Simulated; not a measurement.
# AsSn, r2SCAN: a self-consistent calculation at fixed positions

Program: an electronic-structure code (development build), plane waves with its own PAW datasets. The cell is a known structure type with other elements put in, then strained and with its atoms displaced. It was generated, and needn't be a real material.

## Input

Lengths are in Å, energies in eV and positions fractional. Keys for the starting density, mixing and convergence are left out.

```yaml
crystal:
  lattice:
    - [-0.017499, 3.88949, -0.000651]
    - [3.909933, -0.017499, -0.050314]
    - [1.98571, 1.936507, -3.179437]
  atoms:
    - { symbol: As, position: [0.41435, 0.510943, 0.146916] }
    - { symbol: Sn, position: [0.059854, 0.053052, 0.956689] }
kpoints:
  mp_grid: { grid: [5, 6, 6], shift: [0.5, 0.5, 0.5] }
magnetization:
  spin_polarized: false
scf:
  occupations: { method: fermi_dirac }
  lower_state_search: "off"
hamiltonian:
  pseudopotentials: { kind: paw }
  xc: r2scan
basis:
  ecutwfc: 500
```

## Result

- Free energy: -10903.0983 eV per cell, -5451.5491 eV per atom (its zero depends on the PAW datasets)
- Energy extrapolated to zero smearing: -10903.0878 eV per cell
- Valence electrons: 29
- k-points at the start of the run: 90
- Spin: not polarised

Electrons near each atom are the smooth valence density's integral over a sphere (radii in Å: As 1.40, Sn 1.40). The spheres may overlap, only waves up to 11 Å⁻¹ are summed, and the values aren't ionic charges.

| Atom | Electrons |
|---|---|
| As 1 | 14.18 |
| Sn 2 | 12.29 |

Long-wave Fourier components of the smooth valence density, as its integral over the cell times exp(-iG·r), in electrons:

| h k l | d, Å | Re | Im |
|---|---|---|---|
| 0 1 1 | 3.361 | 2.96 | 8.46 |
| 1 0 1 | 3.311 | -1.19 | 3.12 |
| 1 0 0 | 3.310 | -1.00 | -8.68 |
| 0 1 0 | 3.285 | -2.39 | -2.13 |
| 0 0 1 | 3.153 | 14.5 | -6.08 |
| 1 -1 0 | 2.769 | 15.4 | 5.13 |
| 1 1 1 | 2.745 | 15.3 | -7.34 |
| 1 -1 -1 | 2.099 | 5.60 | 5.71 |
| 1 1 2 | 2.089 | 6.90 | -8.20 |
| 1 -1 1 | 2.063 | 12.3 | -1.04 |
| 1 1 0 | 2.052 | 10.6 | -0.23 |
| 0 2 1 | 1.954 | 8.06 | -7.98 |
| 2 0 1 | 1.945 | 11.3 | -1.28 |
| 0 1 2 | 1.871 | 6.89 | 7.23 |

This state isn't known to be the ground state.
